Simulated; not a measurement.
# CuO4Ga4H6, r2SCAN: a self-consistent calculation at fixed positions

Program: an electronic-structure code (development build), plane waves with its own PAW datasets. The cell is a known structure type with other elements put in, at an estimated volume. It was generated, and needn't be a real material.

## Input

Lengths are in Å, energies in eV and positions fractional. Keys for the starting density, mixing and convergence are left out.

```yaml
crystal:
  lattice:
    - [4.860738, 0.0, 0.0]
    - [1.114922, 6.06283, 0.0]
    - [1.587507, 1.048986, 6.407219]
  atoms:
    - { symbol: Cu, position: [0.0, 0.0, 0.0] }
    - { symbol: O, position: [0.3574, 0.2444, 0.112] }
    - { symbol: O, position: [0.6426, 0.7556, 0.888] }
    - { symbol: O, position: [0.3793, 0.7388, 0.6422] }
    - { symbol: O, position: [0.6207, 0.2612, 0.3578] }
    - { symbol: Ga, position: [0.392, 0.8104, 0.8191] }
    - { symbol: Ga, position: [0.608, 0.1896, 0.1809] }
    - { symbol: Ga, position: [0.9878, 0.261, 0.7281] }
    - { symbol: Ga, position: [0.0122, 0.739, 0.2719] }
    - { symbol: H, position: [0.125, 0.791, 0.375] }
    - { symbol: H, position: [0.875, 0.209, 0.625] }
    - { symbol: H, position: [0.123093, 0.574807, 0.225294] }
    - { symbol: H, position: [0.876907, 0.425193, 0.774706] }
    - { symbol: H, position: [0.211943, 0.289159, 0.647707] }
    - { symbol: H, position: [0.788057, 0.710841, 0.352293] }
kpoints:
  mp_grid: { grid: [4, 3, 3], shift: [0.5, 0.0, 0.0] }
magnetization:
  spin_polarized: false
scf:
  occupations: { method: fermi_dirac }
  lower_state_search: "off"
hamiltonian:
  pseudopotentials: { kind: paw }
  xc: r2scan
basis:
  ecutwfc: 500
```

## Result

- Free energy: -24111.5216 eV per cell, -1607.4348 eV per atom (its zero depends on the PAW datasets)
- Energy extrapolated to zero smearing: -24111.4088 eV per cell
- Valence electrons: 101
- k-points at the start of the run: 18
- Spin: not polarised

Electrons near each atom are the smooth valence density's integral over a sphere (radii in Å: Cu 1.40, O 0.95, Ga 1.40, H 0.66). The spheres may overlap, only waves up to 11 Å⁻¹ are summed, and the values aren't ionic charges.

| Atom | Electrons |
|---|---|
| Cu 1 | 18.78 |
| O 2 | 6.04 |
| O 3 | 6.04 |
| O 4 | 6.04 |
| O 5 | 6.04 |
| Ga 6 | 16.85 |
| Ga 7 | 16.85 |
| Ga 8 | 13.97 |
| Ga 9 | 13.97 |
| H 10 | 1.09 |
| H 11 | 1.09 |
| H 12 | 1.06 |
| H 13 | 1.06 |
| H 14 | 1.05 |
| H 15 | 1.05 |

Long-wave Fourier components of the smooth valence density, as its integral over the cell times exp(-iG·r), in electrons:

| h k l | d, Å | Re | Im |
|---|---|---|---|
| 0 0 1 | 6.407 | 23.5 | 0.00 |
| 0 1 0 | 5.983 | 22.3 | 0.00 |
| 0 1 1 | 4.775 | 12.2 | 0.00 |
| 1 0 0 | 4.675 | 10.0 | 0.00 |
| 1 0 1 | 4.220 | 15.4 | 0.00 |
| 0 1 -1 | 4.058 | 28.0 | 0.00 |
| 1 1 0 | 3.964 | 20.8 | 0.00 |
| 1 1 1 | 3.905 | 56.3 | 0.00 |
| 1 -1 0 | 3.455 | -3.74 | 0.00 |
| 1 0 -1 | 3.448 | -3.64 | 0.00 |
| 0 0 2 | 3.204 | -17.5 | 0.00 |
| 1 -1 1 | 3.122 | -19.8 | 0.00 |
| 0 1 2 | 3.036 | -7.30 | 0.00 |
| 1 1 -1 | 3.010 | -36.6 | 0.00 |

This state isn't known to be the ground state.
